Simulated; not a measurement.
# Ir4Cm2, PBE0: a self-consistent calculation at fixed positions

Program: an electronic-structure code (development build), plane waves with its own PAW datasets. The cell is strained, with displaced atoms. It was generated, and needn't be a real material.

## Input

Lengths are in Å, energies in eV and positions fractional. Keys for the starting density, mixing and convergence are left out.

```yaml
crystal:
  lattice:
    - [-0.013199, 3.822201, 3.783174]
    - [3.855148, 0.022579, 3.747397]
    - [3.853409, 3.784685, 0.024318]
  atoms:
    - { symbol: Ir, position: [0.623321, 0.633714, 0.623451], spin: 1.0 }
    - { symbol: Ir, position: [0.109222, 0.658632, 0.603216], spin: 1.0 }
    - { symbol: Ir, position: [0.640775, 0.619989, 0.124392], spin: 1.0 }
    - { symbol: Ir, position: [0.621619, 0.13182, 0.619744], spin: 1.0 }
    - { symbol: Cm, position: [0.997913, 0.010034, 0.990154], spin: 7.0 }
    - { symbol: Cm, position: [0.240595, 0.251388, 0.248551], spin: 7.0 }
kpoints:
  mp_grid: { grid: [2, 3, 3], shift: [0, 0, 0] }
magnetization:
  spin_polarized: true
scf:
  occupations: { method: fermi_dirac }
hamiltonian:
  pseudopotentials: { kind: paw }
  xc: pbe0
basis:
  ecutwfc: 420
```

## Result

The hybrid ran on the mesh above. Its free energy and density were then corrected to a 4×4×4 mesh, by adding the change that a PBE run showed between the two meshes.

- Free energy: -80117.5894 eV per cell, -13352.9316 eV per atom (its zero depends on the PAW datasets)
- Valence electrons: 104
- k-points at the start of the run: 10
- Spin: collinear
- Total spin moment of the cell: about 13.7 μB

Electrons near each atom are the smooth valence density's integral over a sphere (radii in Å: Ir 1.40, Cm 1.40). The spheres may overlap, only waves up to 11 Å⁻¹ are summed, and the values aren't ionic charges. The spin moments are the program's own, from other spheres that don't overlap.

| Atom | Electrons | Spin moment, μB |
|---|---|---|
| Ir 1 | 16.16 | -0.13 |
| Ir 2 | 16.17 | -0.10 |
| Ir 3 | 16.15 | -0.33 |
| Ir 4 | 16.17 | -0.33 |
| Cm 5 | 15.42 | 6.89 |
| Cm 6 | 15.42 | 6.86 |

Long-wave Fourier components of the smooth valence density, as its integral over the cell times exp(-iG·r), in electrons:

| h k l | d, Å | Re | Im |
|---|---|---|---|
| 1 0 0 | 4.423 | -3.33 | 7.38 |
| 1 1 1 | 4.403 | -6.32 | -5.53 |
| 0 1 0 | 4.367 | -3.79 | 6.38 |
| 0 0 1 | 4.364 | -7.07 | 4.72 |
| 0 1 1 | 3.861 | -1.77 | -0.02 |
| 1 0 1 | 3.792 | -0.79 | -0.30 |
| 1 1 0 | 3.753 | 0.27 | -1.21 |
| 1 -1 0 | 2.711 | 17.2 | -2.70 |
| 1 1 2 | 2.700 | 16.7 | 3.80 |
| 1 0 -1 | 2.695 | 16.8 | 1.19 |
| 2 1 1 | 2.689 | 16.6 | -0.83 |
| 1 2 1 | 2.687 | 16.6 | -0.86 |
| 0 1 -1 | 2.646 | 15.8 | -4.30 |
| 1 -1 -1 | 2.326 | 16.7 | 17.4 |

This state isn't known to be the ground state. An open f shell has many self-consistent states, and a run often ends in a higher one.
